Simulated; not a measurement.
# NdO6C3H3, PBE: a self-consistent calculation at fixed positions

Program: an electronic-structure code (development build), plane waves with its own PAW datasets. The cell matches entry 7004547 of the Crystallography Open Database, at 1.011 times its volume per atom.

## Input

Lengths are in Å, energies in eV and positions fractional. Keys for the starting density, mixing and convergence are left out.

```yaml
crystal:
  lattice:
    - [5.315016, 3.068624, 1.359485]
    - [-5.315016, 3.068624, 1.359485]
    - [0.0, -6.137249, 1.359485]
  atoms:
    - { symbol: Nd, position: [0.7992, 0.7993, 0.7992] }
    - { symbol: O, position: [0.21141, 0.21139, 0.4659] }
    - { symbol: O, position: [0.4659, 0.21141, 0.21139] }
    - { symbol: O, position: [0.21139, 0.4659, 0.21141] }
    - { symbol: O, position: [0.9155, 0.5133, 0.9155] }
    - { symbol: O, position: [0.9155, 0.9155, 0.5133] }
    - { symbol: O, position: [0.5133, 0.9155, 0.9155] }
    - { symbol: C, position: [0.18558, 0.64424, 0.18558] }
    - { symbol: C, position: [0.18558, 0.18558, 0.64424] }
    - { symbol: C, position: [0.64424, 0.18558, 0.18558] }
    - { symbol: H, position: [0.414154, 0.931407, 0.414154] }
    - { symbol: H, position: [0.414154, 0.414154, 0.931407] }
    - { symbol: H, position: [0.931407, 0.414154, 0.414154] }
kpoints:
  mp_grid: { grid: [5, 5, 5], shift: [0.5, 0.5, 0.5] }
magnetization:
  spin_polarized: false
scf:
  occupations: { method: fermi_dirac }
  lower_state_search: "off"
hamiltonian:
  pseudopotentials: { kind: paw }
  xc: pbe
basis:
  ecutwfc: 420
```

## Result

- Free energy: -11537.7461 eV per cell, -887.5189 eV per atom (its zero depends on the PAW datasets)
- Energy extrapolated to zero smearing: -11537.4283 eV per cell
- Valence electrons: 65
- k-points at the start of the run: 63
- Spin: not polarised

Electrons near each atom are the smooth valence density's integral over a sphere (radii in Å: Nd 1.40, O 0.95, C 1.06, H 0.66). The spheres may overlap, only waves up to 11 Å⁻¹ are summed, and the values aren't ionic charges.

| Atom | Electrons |
|---|---|
| Nd 1 | 11.36 |
| O 2 | 5.97 |
| O 3 | 5.97 |
| O 4 | 5.97 |
| O 5 | 5.97 |
| O 6 | 5.97 |
| O 7 | 5.97 |
| C 8 | 5.62 |
| C 9 | 5.62 |
| C 10 | 5.62 |
| H 11 | 0.91 |
| H 12 | 0.91 |
| H 13 | 0.91 |

Long-wave Fourier components of the smooth valence density, as its integral over the cell times exp(-iG·r), in electrons:

| h k l | d, Å | Re | Im |
|---|---|---|---|
| 1 -1 0 | 5.315 | 8.36 | 0.01 |
| 0 1 -1 | 5.315 | 8.36 | -0.01 |
| 1 0 -1 | 5.315 | 8.36 | 0.00 |
| 0 0 1 | 3.729 | 3.45 | -0.62 |
| 0 1 0 | 3.729 | 3.46 | -0.62 |
| 1 0 0 | 3.729 | 3.45 | -0.62 |
| 1 -2 1 | 3.069 | -7.00 | -1.57 |
| 2 -1 -1 | 3.069 | -7.00 | 1.58 |
| 1 1 -2 | 3.069 | -7.00 | -1.58 |
| 1 -1 1 | 3.053 | -14.3 | 8.80 |
| 1 -1 -1 | 3.053 | -14.3 | -8.80 |
| 1 1 -1 | 3.053 | -14.3 | 8.80 |
| 2 -2 0 | 2.658 | 15.2 | 0.00 |
| 0 2 -2 | 2.658 | 15.2 | -0.01 |

This state isn't known to be the ground state.
